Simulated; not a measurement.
# S2Ni2O2, PBE: a self-consistent calculation at fixed positions

Program: an electronic-structure code (development build), plane waves with its own PAW datasets. The cell is a known structure type with other elements put in, then strained and with its atoms displaced. It was generated, and needn't be a real material.

## Input

Lengths are in Å, energies in eV and positions fractional. Keys for the starting density, mixing and convergence are left out.

```yaml
crystal:
  lattice:
    - [3.445131, -0.025476, -0.016636]
    - [-0.025476, 3.322777, -0.039652]
    - [-0.03042, -0.072507, 6.213061]
  atoms:
    - { symbol: S, position: [0.246951, 0.246904, 0.167629] }
    - { symbol: S, position: [0.73255, 0.743792, 0.823601] }
    - { symbol: Ni, position: [0.256574, 0.260907, 0.637903], spin: 2.0 }
    - { symbol: Ni, position: [0.753009, 0.732302, 0.368721], spin: 2.0 }
    - { symbol: O, position: [0.748971, 0.241107, 0.005856] }
    - { symbol: O, position: [0.243856, 0.73662, 0.004097] }
kpoints:
  mp_grid: { grid: [5, 5, 3], shift: [0.5, 0.5, 0.5] }
magnetization:
  spin_polarized: true
scf:
  occupations: { method: methfessel_paxton, width: 0.0252 }
hamiltonian:
  pseudopotentials: { kind: paw }
  xc: pbe
basis:
  ecutwfc: 420
```

## Result

- Free energy: -14607.6372 eV per cell, -2434.6062 eV per atom (its zero depends on the PAW datasets)
- Energy extrapolated to zero smearing: -14607.6372 eV per cell
- Valence electrons: 60
- k-points at the start of the run: 38
- Spin: collinear, with every site's spin moment under 0.01 μB

Electrons near each atom are the smooth valence density's integral over a sphere (radii in Å: S 1.32, Ni 1.38, O 0.95). The spheres may overlap, only waves up to 11 Å⁻¹ are summed, and the values aren't ionic charges.

| Atom | Electrons |
|---|---|
| S 1 | 5.47 |
| S 2 | 5.36 |
| Ni 3 | 17.17 |
| Ni 4 | 17.15 |
| O 5 | 5.64 |
| O 6 | 5.65 |

Long-wave Fourier components of the smooth valence density, as its integral over the cell times exp(-iG·r), in electrons:

| h k l | d, Å | Re | Im |
|---|---|---|---|
| 0 0 1 | 6.212 | -6.59 | 0.26 |
| 1 0 0 | 3.445 | -0.46 | 0.03 |
| 0 1 0 | 3.322 | -2.76 | -0.04 |
| 0 0 2 | 3.106 | 2.52 | -0.55 |
| 1 0 -1 | 3.025 | -15.8 | 0.37 |
| 1 0 1 | 3.000 | 16.3 | -1.46 |
| 0 1 -1 | 2.959 | -14.3 | -0.77 |
| 0 1 1 | 2.901 | 17.2 | -0.22 |
| 1 -1 0 | 2.410 | 19.6 | -0.81 |
| 1 1 0 | 2.373 | -19.3 | 0.62 |
| 1 0 -2 | 2.318 | 25.6 | 0.27 |
| 0 1 -2 | 2.296 | 25.4 | 1.45 |
| 1 0 2 | 2.295 | -24.9 | 1.45 |
| 1 -1 1 | 2.254 | -22.3 | 1.79 |

This state isn't known to be the ground state.
